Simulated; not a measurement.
# Ca2C2O6, PBE: a self-consistent calculation at fixed positions

Program: an electronic-structure code (development build), plane waves with its own PAW datasets. The cell matches entry 9000969 of the Crystallography Open Database, at 0.986 times its volume per atom.

## Input

Lengths are in Å, energies in eV and positions fractional. Keys for the starting density, mixing and convergence are left out.

```yaml
crystal:
  lattice:
    - [2.47756038, 1.43041536, 5.7939178]
    - [-2.47756038, 1.43041536, 5.7939178]
    - [0.0, -2.86084067, 5.7939178]
  atoms:
    - { symbol: Ca, position: [0.0, 0.0, 0.0] }
    - { symbol: Ca, position: [0.5, 0.5, 0.5] }
    - { symbol: C, position: [0.25, 0.25, 0.25] }
    - { symbol: C, position: [0.75, 0.75, 0.75] }
    - { symbol: O, position: [0.5028, 0.9972, 0.25] }
    - { symbol: O, position: [0.25, 0.5028, 0.9972] }
    - { symbol: O, position: [0.9972, 0.25, 0.5028] }
    - { symbol: O, position: [0.4972, 0.0028, 0.75] }
    - { symbol: O, position: [0.75, 0.4972, 0.0028] }
    - { symbol: O, position: [0.0028, 0.75, 0.4972] }
kpoints:
  mp_grid: { grid: [4, 4, 4], shift: [0.0, 0.0, 0.0] }
magnetization:
  spin_polarized: false
scf:
  occupations: { method: fermi_dirac }
hamiltonian:
  pseudopotentials: { kind: paw }
  xc: pbe
basis:
  ecutwfc: 420
```

## Result

- Free energy: -7547.7736 eV per cell, -754.7774 eV per atom (its zero depends on the PAW datasets)
- Energy extrapolated to zero smearing: -7547.7736 eV per cell
- Valence electrons: 64
- k-points at the start of the run: 13
- Spin: not polarised

Electrons near each atom are the smooth valence density's integral over a sphere (radii in Å: Ca 1.40, C 1.06, O 0.95). The spheres may overlap, only waves up to 11 Å⁻¹ are summed, and the values aren't ionic charges.

| Atom | Electrons |
|---|---|
| Ca 1 | 8.51 |
| Ca 2 | 8.51 |
| C 3 | 6.40 |
| C 4 | 6.40 |
| O 5 | 6.04 |
| O 6 | 6.04 |
| O 7 | 6.04 |
| O 8 | 6.04 |
| O 9 | 6.04 |
| O 10 | 6.04 |

Long-wave Fourier components of the smooth valence density, as its integral over the cell times exp(-iG·r), in electrons:

| h k l | d, Å | Re | Im |
|---|---|---|---|
| 1 0 1 | 3.848 | -1.39 | 0.00 |
| 1 1 0 | 3.848 | -1.39 | 0.00 |
| 0 1 1 | 3.848 | -1.39 | 0.00 |
| 2 1 1 | 3.053 | 24.3 | 0.00 |
| 1 2 1 | 3.053 | 24.3 | 0.00 |
| 1 1 2 | 3.053 | 24.3 | 0.00 |
| 2 2 2 | 2.897 | -19.6 | 0.00 |
| 0 1 -1 | 2.478 | 4.43 | 0.00 |
| 1 0 -1 | 2.478 | 4.43 | 0.00 |
| 1 -1 0 | 2.478 | 4.43 | 0.00 |
| 2 0 1 | 2.278 | -14.6 | 0.00 |
| 2 1 0 | 2.278 | 14.6 | 0.00 |
| 0 1 2 | 2.278 | -14.6 | 0.00 |
| 0 2 1 | 2.278 | 14.6 | 0.00 |

This state isn't known to be the ground state.
